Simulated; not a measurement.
# Bi3LaSe3, B3LYP: a self-consistent calculation at fixed positions

Program: an electronic-structure code (development build), plane waves with its own PAW datasets. The system is an isolated atom, molecule or cluster in a periodic box.

## Input

Lengths are in Å, energies in eV and positions fractional. Keys for the starting density, mixing and convergence are left out.

```yaml
crystal:
  lattice:
    - [16.389383, 0.0, 0.0]
    - [0.0, 16.462289, 0.0]
    - [0.0, 0.0, 15.786314]
  atoms:
    - { symbol: Bi, position: [0.486864346, 0.500795769, 0.379125044] }
    - { symbol: Bi, position: [0.331642664, 0.330173943, 0.417346219] }
    - { symbol: Bi, position: [0.640732716, 0.669826057, 0.3443121] }
    - { symbol: La, position: [0.589515966, 0.465747812, 0.6556879] }
    - { symbol: Se, position: [0.668357336, 0.51826719, 0.522431541] }
    - { symbol: Se, position: [0.51284363, 0.354704686, 0.559058298] }
    - { symbol: Se, position: [0.463352064, 0.565219605, 0.606766806] }
kpoints:
  mp_grid: { grid: [1, 1, 1], shift: [0, 0, 0] }
magnetization:
  spin_polarized: false
scf:
  occupations: { method: gaussian, width: 0.1618 }
hamiltonian:
  pseudopotentials: { kind: paw }
  xc: b3lyp
basis:
  ecutwfc: 420
```

## Result

- Free energy: -59932.4285 eV per cell, -8561.7755 eV per atom (its zero depends on the PAW datasets)
- Valence electrons: 104
- k-points at the start of the run: 1
- Spin: not polarised

Electrons near each atom are the smooth valence density's integral over a sphere (radii in Å: Bi 1.40, La 1.40, Se 1.40). The spheres may overlap, only waves up to 11 Å⁻¹ are summed, and the values aren't ionic charges.

| Atom | Electrons |
|---|---|
| Bi 1 | 12.49 |
| Bi 2 | 12.58 |
| Bi 3 | 12.58 |
| La 4 | 8.33 |
| Se 5 | 14.90 |
| Se 6 | 14.85 |
| Se 7 | 14.82 |

Long-wave Fourier components of the smooth valence density, as its integral over the cell times exp(-iG·r), in electrons:

| h k l | d, Å | Re | Im |
|---|---|---|---|
| 0 1 0 | 16.462 | -78.7 | -6.46 |
| 1 0 0 | 16.389 | -78.7 | 14.3 |
| 0 0 1 | 15.786 | -80.2 | -2.84 |
| 1 1 0 | 11.615 | 42.7 | -8.93 |
| 1 -1 0 | 11.615 | 79.5 | -19.7 |
| 0 1 1 | 11.394 | 67.2 | 6.12 |
| 0 1 -1 | 11.394 | 54.9 | 13.5 |
| 1 0 1 | 11.370 | 58.1 | -12.0 |
| 1 0 -1 | 11.370 | 62.2 | -6.93 |
| 1 1 1 | 9.355 | -35.3 | 23.3 |
| 1 1 -1 | 9.355 | -31.4 | -16.0 |
| 1 -1 1 | 9.355 | -51.1 | 8.97 |
| 1 -1 -1 | 9.355 | -68.5 | 28.7 |
| 0 2 0 | 8.231 | 28.6 | 3.52 |

This state isn't known to be the ground state.
